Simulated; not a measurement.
# Se3CsGe, r2SCAN: a self-consistent calculation at fixed positions

Program: an electronic-structure code (development build), plane waves with its own PAW datasets. The cell is a known structure type with other elements put in, at an estimated volume. It was generated, and needn't be a real material.

## Input

Lengths are in Å, energies in eV and positions fractional. Keys for the starting density, mixing and convergence are left out.

```yaml
crystal:
  lattice:
    - [3.785109, 2.18533, 3.203182]
    - [-3.785109, 2.18533, 3.203182]
    - [0.0, -4.370669, 3.203182]
  atoms:
    - { symbol: Se, position: [0.50693, 0.99874, 0.50693] }
    - { symbol: Se, position: [0.50693, 0.50693, 0.99874] }
    - { symbol: Se, position: [0.99874, 0.50693, 0.50693] }
    - { symbol: Cs, position: [0.01, 0.01, 0.01] }
    - { symbol: Ge, position: [0.53943, 0.53943, 0.53943] }
kpoints:
  mp_grid: { grid: [4, 4, 4], shift: [0.5, 0.5, 0.5] }
magnetization:
  spin_polarized: false
scf:
  occupations: { method: fermi_dirac }
  lower_state_search: "off"
hamiltonian:
  pseudopotentials: { kind: paw }
  xc: r2scan
basis:
  ecutwfc: 500
```

## Result

- Free energy: -26424.6716 eV per cell, -5284.9343 eV per atom (its zero depends on the PAW datasets)
- Energy extrapolated to zero smearing: -26424.5953 eV per cell
- Valence electrons: 71
- k-points at the start of the run: 10
- Spin: not polarised

Electrons near each atom are the smooth valence density's integral over a sphere (radii in Å: Se 1.40, Cs 1.40, Ge 1.40). The spheres may overlap, only waves up to 11 Å⁻¹ are summed, and the values aren't ionic charges.

| Atom | Electrons |
|---|---|
| Se 1 | 14.85 |
| Se 2 | 14.85 |
| Se 3 | 14.85 |
| Cs 4 | 6.72 |
| Ge 5 | 12.69 |

Long-wave Fourier components of the smooth valence density, as its integral over the cell times exp(-iG·r), in electrons:

| h k l | d, Å | Re | Im |
|---|---|---|---|
| 1 0 0 | 5.416 | -19.5 | 3.92 |
| 0 0 1 | 5.416 | -19.5 | 3.92 |
| 0 1 0 | 5.416 | -19.5 | 3.92 |
| 0 1 1 | 3.875 | 1.33 | -5.93 |
| 1 0 1 | 3.875 | 1.33 | -5.93 |
| 1 1 0 | 3.875 | 1.33 | -5.93 |
| 1 -1 0 | 3.785 | 2.62 | 0.00 |
| 0 1 -1 | 3.785 | 2.62 | 0.00 |
| 1 0 -1 | 3.785 | 2.62 | 0.00 |
| 1 1 1 | 3.203 | 29.9 | 3.46 |
| 1 1 -1 | 3.103 | 27.0 | 1.34 |
| 1 -1 1 | 3.103 | 27.0 | 1.34 |
| 1 -1 -1 | 3.103 | 27.0 | -1.34 |
| 2 0 0 | 2.708 | 40.4 | -6.15 |

This state isn't known to be the ground state.
